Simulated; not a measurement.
# Ba2Co2S4, a composed functional: a self-consistent calculation at fixed positions

Program: an electronic-structure code (development build), plane waves with its own PAW datasets. The cell is strained, with displaced atoms. It was generated, and needn't be a real material.

## Input

Lengths are in Å, energies in eV and positions fractional. Keys for the starting density, mixing and convergence are left out.

```yaml
crystal:
  lattice:
    - [4.573879, -0.00967, 0.017093]
    - [-0.00967, 4.583733, 0.002776]
    - [0.033461, 0.005434, 8.983106]
  atoms:
    - { symbol: Ba, position: [0.281038, 0.260136, 0.681601] }
    - { symbol: Ba, position: [0.737962, 0.743418, 0.312755] }
    - { symbol: Co, position: [0.27203, 0.302616, 0.088492] }
    - { symbol: Co, position: [0.78052, 0.773075, 0.879468] }
    - { symbol: S, position: [0.277182, 0.220446, 0.339562] }
    - { symbol: S, position: [0.810865, 0.805514, 0.623104] }
    - { symbol: S, position: [0.739316, 0.256386, 0.987964] }
    - { symbol: S, position: [0.263373, 0.731355, 0.996634] }
kpoints:
  mp_grid: { grid: [4, 4, 2], shift: [0.0, 0.0, 0.0] }
magnetization:
  spin_polarized: false
scf:
  occupations: { method: fermi_dirac, width: 0.0808 }
  lower_state_search: "off"
hamiltonian:
  pseudopotentials: { kind: paw }
  xc: { exchange: { rpbe: 0.41, pbe: 0.59 }, correlation: pbesol }
basis:
  ecutwfc: 420
```

## Result

- Free energy: -25827.4032 eV per cell, -3228.4254 eV per atom (its zero depends on the PAW datasets)
- Energy extrapolated to zero smearing: -25827.3440 eV per cell
- Valence electrons: 78
- k-points at the start of the run: 20
- Spin: not polarised

Electrons near each atom are the smooth valence density's integral over a sphere (radii in Å: Ba 1.40, Co 1.39, S 1.32). The spheres may overlap, only waves up to 11 Å⁻¹ are summed, and the values aren't ionic charges.

| Atom | Electrons |
|---|---|
| Ba 1 | 7.37 |
| Ba 2 | 7.38 |
| Co 3 | 16.74 |
| Co 4 | 16.45 |
| S 5 | 5.38 |
| S 6 | 5.40 |
| S 7 | 5.28 |
| S 8 | 5.35 |

Long-wave Fourier components of the smooth valence density, as its integral over the cell times exp(-iG·r), in electrons:

| h k l | d, Å | Re | Im |
|---|---|---|---|
| 0 0 1 | 8.983 | 22.9 | 2.18 |
| 0 1 0 | 4.584 | -1.64 | 0.45 |
| 1 0 0 | 4.574 | -0.59 | -0.26 |
| 0 0 2 | 4.492 | 5.92 | 1.65 |
| 1 0 1 | 4.088 | -14.0 | 1.70 |
| 0 1 1 | 4.085 | -17.0 | 2.44 |
| 0 1 -1 | 4.081 | 8.57 | -5.71 |
| 1 0 -1 | 4.064 | 13.1 | -6.19 |
| 1 -1 0 | 3.244 | 33.7 | 0.63 |
| 1 1 0 | 3.231 | -30.9 | 13.0 |
| 1 0 2 | 3.217 | -24.8 | -1.11 |
| 0 1 2 | 3.210 | -25.8 | 1.61 |
| 0 1 -2 | 3.206 | 21.5 | -8.76 |
| 1 0 -2 | 3.193 | 24.5 | -6.73 |

This state isn't known to be the ground state.
